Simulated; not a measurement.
# Sn2Lu2Ag2, LDA: a self-consistent calculation at fixed positions

Program: an electronic-structure code (development build), plane waves with its own PAW datasets. The cell is strained, with displaced atoms. It was generated, and needn't be a real material.

## Input

Lengths are in Å, energies in eV and positions fractional. Keys for the starting density, mixing and convergence are left out.

```yaml
crystal:
  lattice:
    - [4.741858, 0.002833, -0.011158]
    - [-2.368475, 4.135091, 0.028575]
    - [-0.017409, 0.041431, 7.482338]
  atoms:
    - { symbol: Sn, position: [0.340765, 0.663768, 0.266803] }
    - { symbol: Sn, position: [0.6669, 0.324654, 0.773895] }
    - { symbol: Lu, position: [0.986987, 0.003649, 0.009842] }
    - { symbol: Lu, position: [0.987811, 0.000162, 0.488468] }
    - { symbol: Ag, position: [0.313534, 0.640575, 0.679234] }
    - { symbol: Ag, position: [0.673981, 0.343029, 0.179309] }
kpoints:
  mp_grid: { grid: [5, 4, 3], shift: [0.0, 0.5, 0.0] }
magnetization:
  spin_polarized: false
scf:
  occupations: { method: fermi_dirac, width: 0.0296 }
  lower_state_search: "off"
hamiltonian:
  pseudopotentials: { kind: paw }
  xc: lda
basis:
  ecutwfc: 420
```

## Result

- Free energy: -55664.0684 eV per cell, -9277.3447 eV per atom (its zero depends on the PAW datasets)
- Energy extrapolated to zero smearing: -55664.0657 eV per cell
- Valence electrons: 116
- k-points at the start of the run: 30
- Spin: not polarised

Electrons near each atom are the smooth valence density's integral over a sphere (radii in Å: Sn 1.40, Lu 1.40, Ag 1.40). The spheres may overlap, only waves up to 11 Å⁻¹ are summed, and the values aren't ionic charges.

| Atom | Electrons |
|---|---|
| Sn 1 | 12.37 |
| Sn 2 | 12.33 |
| Lu 3 | 22.77 |
| Lu 4 | 22.75 |
| Ag 5 | 18.14 |
| Ag 6 | 18.18 |

Long-wave Fourier components of the smooth valence density, as the integral over the cell of the density times exp(-iG·r), in electrons:

| h k l | d, Å | Re | Im |
|---|---|---|---|
| 0 0 1 | 7.482 | 0.57 | -3.16 |
| 0 1 0 | 4.136 | 12.0 | -1.77 |
| 1 0 0 | 4.116 | 16.2 | 2.91 |
| 1 -1 0 | 4.112 | 15.1 | 4.45 |
| 0 0 2 | 3.741 | 1.02 | -17.2 |
| 0 1 1 | 3.637 | -3.82 | -15.4 |
| 1 -1 -1 | 3.618 | 5.56 | -9.12 |
| 1 0 1 | 3.609 | 6.81 | 12.0 |
| 1 0 -1 | 3.604 | -7.96 | 14.4 |
| 0 1 -1 | 3.603 | 4.64 | -9.37 |
| 1 -1 1 | 3.589 | -6.56 | -15.5 |
| 0 1 2 | 2.790 | 48.5 | 9.63 |
| 1 -1 -2 | 2.780 | 46.0 | -4.87 |
| 1 0 2 | 2.770 | 45.2 | 8.88 |

This state isn't known to be the ground state.
